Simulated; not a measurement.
# O4Cl2Cd2Bi2, HSE06: a self-consistent calculation at fixed positions

Program: an electronic-structure code (development build), plane waves with its own PAW datasets. The cell is strained, with displaced atoms. It was generated, and needn't be a real material.

## Input

Lengths are in Å, energies in eV and positions fractional. Keys for the starting density, mixing and convergence are left out.

```yaml
crystal:
  lattice:
    - [7.493104, -0.00983, 0.001369]
    - [-0.005363, 4.093724, 0.00613]
    - [-1.194875, 0.010361, 5.86916]
  atoms:
    - { symbol: O, position: [0.866934, 0.294562, 0.54268] }
    - { symbol: O, position: [0.125321, 0.741806, 0.482125] }
    - { symbol: O, position: [0.401935, 0.344212, 0.555482] }
    - { symbol: O, position: [0.606948, 0.755484, 0.445884] }
    - { symbol: Cl, position: [0.813624, 0.754099, 0.99789] }
    - { symbol: Cl, position: [0.19377, 0.287329, 0.005963] }
    - { symbol: Cd, position: [0.926276, 0.738208, 0.635552] }
    - { symbol: Cd, position: [0.092379, 0.222592, 0.319124] }
    - { symbol: Bi, position: [0.604009, 0.198552, 0.286462] }
    - { symbol: Bi, position: [0.364348, 0.83006, 0.748259] }
kpoints:
  mp_grid: { grid: [2, 3, 2], shift: [0, 0, 0] }
magnetization:
  spin_polarized: false
scf:
  occupations: { method: gaussian, width: 0.1545 }
hamiltonian:
  pseudopotentials: { kind: paw }
  xc: hse06
basis:
  ecutwfc: 420
```

## Result

The hybrid ran on the mesh above. Its free energy and density were then corrected to a 3×5×3 mesh, by adding the change that a PBE run showed between the two meshes.

- Free energy: -45743.2428 eV per cell, -4574.3243 eV per atom (its zero depends on the PAW datasets)
- Valence electrons: 108
- k-points at the start of the run: 8
- Spin: not polarised

Electrons near each atom are the smooth valence density's integral over a sphere (radii in Å: O 0.95, Cl 1.28, Cd 1.40, Bi 1.40). The spheres may overlap, only waves up to 11 Å⁻¹ are summed, and the values aren't ionic charges.

| Atom | Electrons |
|---|---|
| O 1 | 5.71 |
| O 2 | 5.77 |
| O 3 | 5.56 |
| O 4 | 5.65 |
| Cl 5 | 6.25 |
| Cl 6 | 6.41 |
| Cd 7 | 19.32 |
| Cd 8 | 18.87 |
| Bi 9 | 12.70 |
| Bi 10 | 12.56 |

Long-wave Fourier components of the smooth valence density, as its integral over the cell times exp(-iG·r), in electrons:

| h k l | d, Å | Re | Im |
|---|---|---|---|
| 1 0 0 | 7.343 | 16.3 | -3.24 |
| 0 0 1 | 5.869 | -32.0 | -1.64 |
| 1 0 -1 | 5.108 | -10.5 | -3.25 |
| 1 0 1 | 4.195 | -7.79 | -2.39 |
| 0 1 0 | 4.094 | 4.10 | 0.66 |
| 2 0 0 | 3.671 | 12.0 | -1.37 |
| 1 -1 0 | 3.579 | 6.44 | -4.18 |
| 1 1 0 | 3.573 | -13.0 | 1.14 |
| 2 0 -1 | 3.436 | 26.4 | 2.40 |
| 0 1 1 | 3.362 | -32.6 | -5.45 |
| 0 1 -1 | 3.353 | 36.8 | 0.01 |
| 1 -1 -1 | 3.201 | -12.1 | 11.4 |
| 1 1 -1 | 3.188 | 3.23 | -4.97 |
| 0 0 2 | 2.935 | -2.94 | -1.38 |

This state isn't known to be the ground state.
